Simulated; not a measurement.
# CrS2Li, PBE: a self-consistent calculation at fixed positions

Program: an electronic-structure code (development build), plane waves with its own PAW datasets. The cell is strained, with displaced atoms. It was generated, and needn't be a real material.

## Input

Lengths are in Å, energies in eV and positions fractional. Keys for the starting density, mixing and convergence are left out.

```yaml
crystal:
  lattice:
    - [1.830397, 3.042966, -0.083242]
    - [-1.746444, 2.994495, -0.068396]
    - [-0.025862, -0.152501, 6.331297]
  atoms:
    - { symbol: Cr, position: [0.977189, 0.991696, 0.005944], spin: 3, spin_axis: [1.0, 0.0, 0.0] }
    - { symbol: S, position: [0.280477, 0.343589, 0.224391] }
    - { symbol: S, position: [0.543158, 0.654959, 0.742788] }
    - { symbol: Li, position: [0.011679, 0.959985, 0.463976] }
kpoints:
  mp_grid: { grid: [6, 6, 3], shift: [0.5, 0.5, 0.5] }
magnetization:
  noncollinear: true
  spin_orbit: false
  spin_spiral: { q: [0.142857, 0.0, 0.0] }
scf:
  occupations: { method: gaussian, width: 0.1437 }
hamiltonian:
  pseudopotentials: { kind: paw }
  xc: pbe
basis:
  ecutwfc: 420
```

## Result

- Free energy: -5389.9039 eV per cell, -1347.4760 eV per atom (its zero depends on the PAW datasets)
- Energy extrapolated to zero smearing: -5389.9037 eV per cell
- Valence electrons: 29
- k-points at the start of the run: 54
- Spin: spinor wavefunctions

Electrons near each atom are the smooth valence density's integral over a sphere (radii in Å: Cr 1.40, S 1.32, Li 1.40). The spheres may overlap, only waves up to 11 Å⁻¹ are summed, and the values aren't ionic charges. The spin moments are the program's own, under a smooth weight round each atom that overlaps its neighbours', so an atom can show some of a neighbour's spin and they needn't add up to the total. Each is in the spiral's frame at its atom.

| Atom | Electrons | Spin moment (x, y, z), μB |
|---|---|---|
| Cr 1 | 13.10 | 2.68, 0.00, 0.00 |
| S 2 | 5.42 | 0.01, -0.02, 0.00 |
| S 3 | 5.27 | -0.04, -0.02, 0.00 |
| Li 4 | 2.81 | 0.00, -0.01, 0.00 |

Long-wave Fourier components of the smooth valence density, as the integral over the cell of the density times exp(-iG·r), in electrons:

| h k l | d, Å | Re | Im |
|---|---|---|---|
| 0 0 1 | 6.325 | 10.6 | -0.93 |
| 0 0 2 | 3.163 | 5.64 | -1.08 |
| 1 0 0 | 3.113 | 8.07 | -0.85 |
| 0 1 0 | 3.040 | 8.16 | 0.94 |
| 1 1 0 | 3.015 | 9.94 | 1.51 |
| 1 0 -1 | 2.829 | 10.1 | 3.60 |
| 1 1 -1 | 2.775 | 2.82 | 0.14 |
| 0 1 -1 | 2.760 | 10.6 | 0.38 |
| 1 0 1 | 2.759 | 4.27 | -1.51 |
| 0 1 1 | 2.720 | 3.44 | -1.08 |
| 1 1 1 | 2.671 | 10.0 | 3.10 |
| 1 0 -2 | 2.255 | 10.5 | 1.47 |
| 1 1 -2 | 2.238 | 8.94 | 1.61 |
| 0 1 -2 | 2.212 | 10.3 | 0.35 |

This state isn't known to be the ground state.
